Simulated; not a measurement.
# BaP2Cu2, r2SCAN: a self-consistent calculation at fixed positions

Program: an electronic-structure code (development build), plane waves with its own PAW datasets. The cell is a known structure type with other elements put in, at an estimated volume. It was generated, and needn't be a real material.

## Input

Lengths are in Å, energies in eV and positions fractional. Keys for the starting density, mixing and convergence are left out.

```yaml
crystal:
  lattice:
    - [0.0, 4.058056, 0.0]
    - [4.058056, 0.0, 0.0]
    - [2.029028, 2.029028, -6.564561]
  atoms:
    - { symbol: Ba, position: [0.0, 0.0, 0.0] }
    - { symbol: P, position: [0.357, 0.357, 0.286] }
    - { symbol: P, position: [0.643, 0.643, 0.714] }
    - { symbol: Cu, position: [0.75, 0.25, 0.5] }
    - { symbol: Cu, position: [0.25, 0.75, 0.5] }
kpoints:
  mp_grid: { grid: [5, 5, 3], shift: [0.0, 0.0, 0.0] }
magnetization:
  spin_polarized: false
scf:
  occupations: { method: fermi_dirac, width: 0.019 }
  lower_state_search: "off"
hamiltonian:
  pseudopotentials: { kind: paw }
  xc: r2scan
basis:
  ecutwfc: 500
```

## Result

- Free energy: -20748.0421 eV per cell, -4149.6084 eV per atom (its zero depends on the PAW datasets)
- Energy extrapolated to zero smearing: -20748.0415 eV per cell
- Valence electrons: 58
- k-points at the start of the run: 24
- Spin: not polarised

Electrons near each atom are the smooth valence density's integral over a sphere (radii in Å: Ba 1.40, P 1.39, Cu 1.40). The spheres may overlap, only waves up to 11 Å⁻¹ are summed, and the values aren't ionic charges.

| Atom | Electrons |
|---|---|
| Ba 1 | 7.34 |
| P 2 | 4.43 |
| P 3 | 4.43 |
| Cu 4 | 18.51 |
| Cu 5 | 18.51 |

Long-wave Fourier components of the smooth valence density, as its integral over the cell times exp(-iG·r), in electrons:

| h k l | d, Å | Re | Im |
|---|---|---|---|
| 0 0 1 | 6.565 | -29.9 | 0.00 |
| 0 1 0 | 3.877 | 1.49 | 0.00 |
| 0 1 1 | 3.877 | 1.49 | 0.00 |
| 1 0 0 | 3.877 | 1.49 | 0.00 |
| 1 0 1 | 3.877 | 1.49 | 0.00 |
| 0 0 2 | 3.282 | 30.2 | 0.00 |
| 0 1 2 | 2.976 | 6.41 | 0.00 |
| 0 1 -1 | 2.976 | 6.41 | 0.00 |
| 1 0 2 | 2.976 | 6.41 | 0.00 |
| 1 0 -1 | 2.976 | 6.41 | 0.00 |
| 1 1 1 | 2.869 | -22.2 | 0.00 |
| 1 -1 0 | 2.869 | -22.2 | 0.00 |
| 1 1 0 | 2.629 | 29.4 | 0.00 |
| 1 1 2 | 2.629 | 29.4 | 0.00 |

This state isn't known to be the ground state.
